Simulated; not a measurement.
# Fe12Zn4, r2SCAN: a self-consistent calculation at fixed positions

Program: an electronic-structure code (development build), plane waves with its own PAW datasets. The cell is a known structure type with other elements put in, at an estimated volume. It was generated, and needn't be a real material.

## Input

Lengths are in Å, energies in eV and positions fractional. Keys for the starting density, mixing and convergence are left out.

```yaml
crystal:
  lattice:
    - [0.0, 5.009895, 0.0]
    - [7.467749, -2.504948, 0.0]
    - [0.0, 0.0, -5.017969]
  atoms:
    - { symbol: Fe, position: [0.5, 0.5, 0.75] }
    - { symbol: Fe, position: [0.0, 0.5, 0.25] }
    - { symbol: Fe, position: [0.5, 0.5, 0.25] }
    - { symbol: Fe, position: [0.0, 0.5, 0.75] }
    - { symbol: Zn, position: [0.364, 0.728, 0.0] }
    - { symbol: Zn, position: [0.136, 0.272, 0.5] }
    - { symbol: Zn, position: [0.636, 0.272, 0.0] }
    - { symbol: Zn, position: [0.864, 0.728, 0.5] }
    - { symbol: Fe, position: [0.166, 0.332, 0.0] }
    - { symbol: Fe, position: [0.334, 0.668, 0.5] }
    - { symbol: Fe, position: [0.834, 0.668, 0.0] }
    - { symbol: Fe, position: [0.666, 0.332, 0.5] }
    - { symbol: Fe, position: [0.19, 0.0, 0.69] }
    - { symbol: Fe, position: [0.31, 0.0, 0.19] }
    - { symbol: Fe, position: [0.81, 0.0, 0.31] }
    - { symbol: Fe, position: [0.69, 0.0, 0.81] }
kpoints:
  mp_grid: { grid: [4, 3, 4], shift: [0.5, 0.0, 0.0] }
magnetization:
  spin_polarized: false
scf:
  occupations: { method: fermi_dirac }
  lower_state_search: "off"
hamiltonian:
  pseudopotentials: { kind: paw }
  xc: r2scan
basis:
  ecutwfc: 500
```

## Result

- Free energy: -67115.6024 eV per cell, -4194.7251 eV per atom (its zero depends on the PAW datasets)
- Energy extrapolated to zero smearing: -67115.0610 eV per cell
- Valence electrons: 240
- k-points at the start of the run: 18
- Spin: not polarised

Electrons near each atom are the smooth valence density's integral over a sphere (radii in Å: Fe 1.40, Zn 1.40). The spheres may overlap, only waves up to 11 Å⁻¹ are summed, and the values aren't ionic charges.

| Atom | Electrons |
|---|---|
| Fe 1 | 16.99 |
| Fe 2 | 16.99 |
| Fe 3 | 16.99 |
| Fe 4 | 16.99 |
| Zn 5 | 11.97 |
| Zn 6 | 11.97 |
| Zn 7 | 11.97 |
| Zn 8 | 11.97 |
| Fe 9 | 16.52 |
| Fe 10 | 16.52 |
| Fe 11 | 16.52 |
| Fe 12 | 16.52 |
| Fe 13 | 15.60 |
| Fe 14 | 15.60 |
| Fe 15 | 15.60 |
| Fe 16 | 15.60 |

Long-wave Fourier components of the smooth valence density, as its integral over the cell times exp(-iG·r), in electrons:

| h k l | d, Å | Re | Im |
|---|---|---|---|
| 0 1 0 | 7.468 | -35.8 | 0.00 |
| 0 2 0 | 3.734 | 39.8 | 0.00 |
| 1 0 1 | 3.450 | -5.78 | 0.00 |
| 1 0 -1 | 3.450 | -5.78 | 0.00 |
| 1 -1 1 | 3.450 | -5.78 | 0.00 |
| 1 -1 -1 | 3.450 | -5.78 | 0.00 |
| 1 1 1 | 2.888 | -23.2 | 0.00 |
| 1 1 -1 | 2.888 | -23.2 | 0.00 |
| 1 -2 1 | 2.888 | -23.2 | 0.00 |
| 1 -2 -1 | 2.888 | -23.2 | 0.00 |
| 0 0 2 | 2.509 | 0.61 | 0.00 |
| 2 -1 0 | 2.505 | 0.61 | 0.00 |
| 0 3 0 | 2.489 | 52.7 | 0.00 |
| 0 1 2 | 2.378 | -12.5 | 0.00 |

This state isn't known to be the ground state.
